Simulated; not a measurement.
# Sm4Ni8Si8Pb2Ag2Br2O2, LDA: a self-consistent calculation at fixed positions

Program: an electronic-structure code (development build), plane waves with its own PAW datasets. The cell is a stack of two films. It was generated, and needn't be a real material.

## Input

Lengths are in Å, energies in eV and positions fractional. Keys for the starting density, mixing and convergence are left out.

```yaml
crystal:
  lattice:
    - [3.976902, -0.019334, 0.009128]
    - [-0.019334, 3.94285, 0.019033]
    - [0.070534, 0.147067, 30.315269]
  atoms:
    - { symbol: Sm, position: [0.184342, 0.804483, 0.06047] }
    - { symbol: Sm, position: [0.708532, 0.326835, 0.214239] }
    - { symbol: Sm, position: [0.196281, 0.813775, 0.371452] }
    - { symbol: Sm, position: [0.690128, 0.297093, 0.527729] }
    - { symbol: Ni, position: [0.21337, 0.301539, 0.13989] }
    - { symbol: Ni, position: [0.692917, 0.809309, 0.29395] }
    - { symbol: Ni, position: [0.205341, 0.315443, 0.448384] }
    - { symbol: Ni, position: [0.696803, 0.798636, 0.604823] }
    - { symbol: Ni, position: [0.704038, 0.795873, 0.139375] }
    - { symbol: Ni, position: [0.216296, 0.323756, 0.293409] }
    - { symbol: Ni, position: [0.68922, 0.803166, 0.448712] }
    - { symbol: Ni, position: [0.198139, 0.306204, 0.605964] }
    - { symbol: Si, position: [0.698121, 0.321487, 0.100928] }
    - { symbol: Si, position: [0.217592, 0.806068, 0.256029] }
    - { symbol: Si, position: [0.686417, 0.323276, 0.411309] }
    - { symbol: Si, position: [0.207147, 0.805089, 0.569896] }
    - { symbol: Si, position: [0.697713, 0.300015, 0.02053] }
    - { symbol: Si, position: [0.206487, 0.813464, 0.175244] }
    - { symbol: Si, position: [0.706784, 0.313554, 0.328667] }
    - { symbol: Si, position: [0.187282, 0.817908, 0.484573] }
    - { symbol: Pb, position: [0.384844, 0.123951, 0.864704] }
    - { symbol: Pb, position: [0.890027, 0.625789, 0.941748] }
    - { symbol: Ag, position: [0.380442, 0.128535, 0.669749] }
    - { symbol: Ag, position: [0.894606, 0.622106, 0.77989] }
    - { symbol: Br, position: [0.388957, 0.124098, 0.755759] }
    - { symbol: Br, position: [0.894597, 0.620369, 0.689656] }
    - { symbol: O, position: [0.8969, 0.123829, 0.901409] }
    - { symbol: O, position: [0.392931, 0.612281, 0.90255] }
kpoints:
  mp_grid: { grid: [5, 5, 1], shift: [0.0, 0.5, 0.0] }
magnetization:
  spin_polarized: false
scf:
  occupations: { method: fermi_dirac }
  lower_state_search: "off"
hamiltonian:
  pseudopotentials: { kind: paw }
  xc: lda
basis:
  ecutwfc: 420
```

## Result

- Free energy: -127864.7206 eV per cell, -4566.5972 eV per atom (its zero depends on the PAW datasets)
- Energy extrapolated to zero smearing: -127863.0704 eV per cell
- Valence electrons: 332
- k-points at the start of the run: 13
- Spin: not polarised

Electrons near each atom are the smooth valence density's integral over a sphere (radii in Å: Sm 1.40, Ni 1.38, Si 1.40, Pb 1.40, Ag 1.40, Br 1.40, O 0.95). The spheres may overlap, only waves up to 11 Å⁻¹ are summed, and the values aren't ionic charges.

| Atom | Electrons |
|---|---|
| Sm 1 | 13.77 |
| Sm 2 | 13.81 |
| Sm 3 | 13.81 |
| Sm 4 | 13.77 |
| Ni 5 | 18.14 |
| Ni 6 | 18.16 |
| Ni 7 | 18.14 |
| Ni 8 | 17.68 |
| Ni 9 | 18.13 |
| Ni 10 | 18.15 |
| Ni 11 | 18.14 |
| Ni 12 | 17.96 |
| Si 13 | 3.79 |
| Si 14 | 3.81 |
| Si 15 | 3.81 |
| Si 16 | 3.81 |
| Si 17 | 3.18 |
| Si 18 | 3.90 |
| Si 19 | 3.88 |
| Si 20 | 3.80 |
| Pb 21 | 12.07 |
| Pb 22 | 12.03 |
| Ag 23 | 18.23 |
| Ag 24 | 17.87 |
| Br 25 | 6.09 |
| Br 26 | 6.09 |
| O 27 | 5.61 |
| O 28 | 5.61 |

Long-wave Fourier components of the smooth valence density, as its integral over the cell times exp(-iG·r), in electrons:

| h k l | d, Å | Re | Im |
|---|---|---|---|
| 0 0 1 | 30.314 | -37.5 | -25.3 |
| 0 0 2 | 15.157 | -10.7 | -19.1 |
| 0 0 3 | 10.105 | -11.2 | 8.76 |
| 0 0 4 | 7.579 | -37.3 | 7.31 |
| 0 0 5 | 6.063 | -20.4 | -10.4 |
| 0 0 6 | 5.052 | -21.4 | 71.7 |
| 0 0 7 | 4.331 | 27.9 | -48.2 |
| 1 0 0 | 3.977 | -2.69 | -2.56 |
| 1 0 1 | 3.945 | 13.7 | 1.93 |
| 0 1 0 | 3.943 | -4.68 | 0.86 |
| 1 0 -1 | 3.941 | 13.2 | 0.55 |
| 0 1 1 | 3.914 | 0.59 | 17.2 |
| 0 1 -1 | 3.905 | -10.4 | 10.6 |
| 1 0 2 | 3.851 | 4.55 | 8.86 |

This state isn't known to be the ground state.
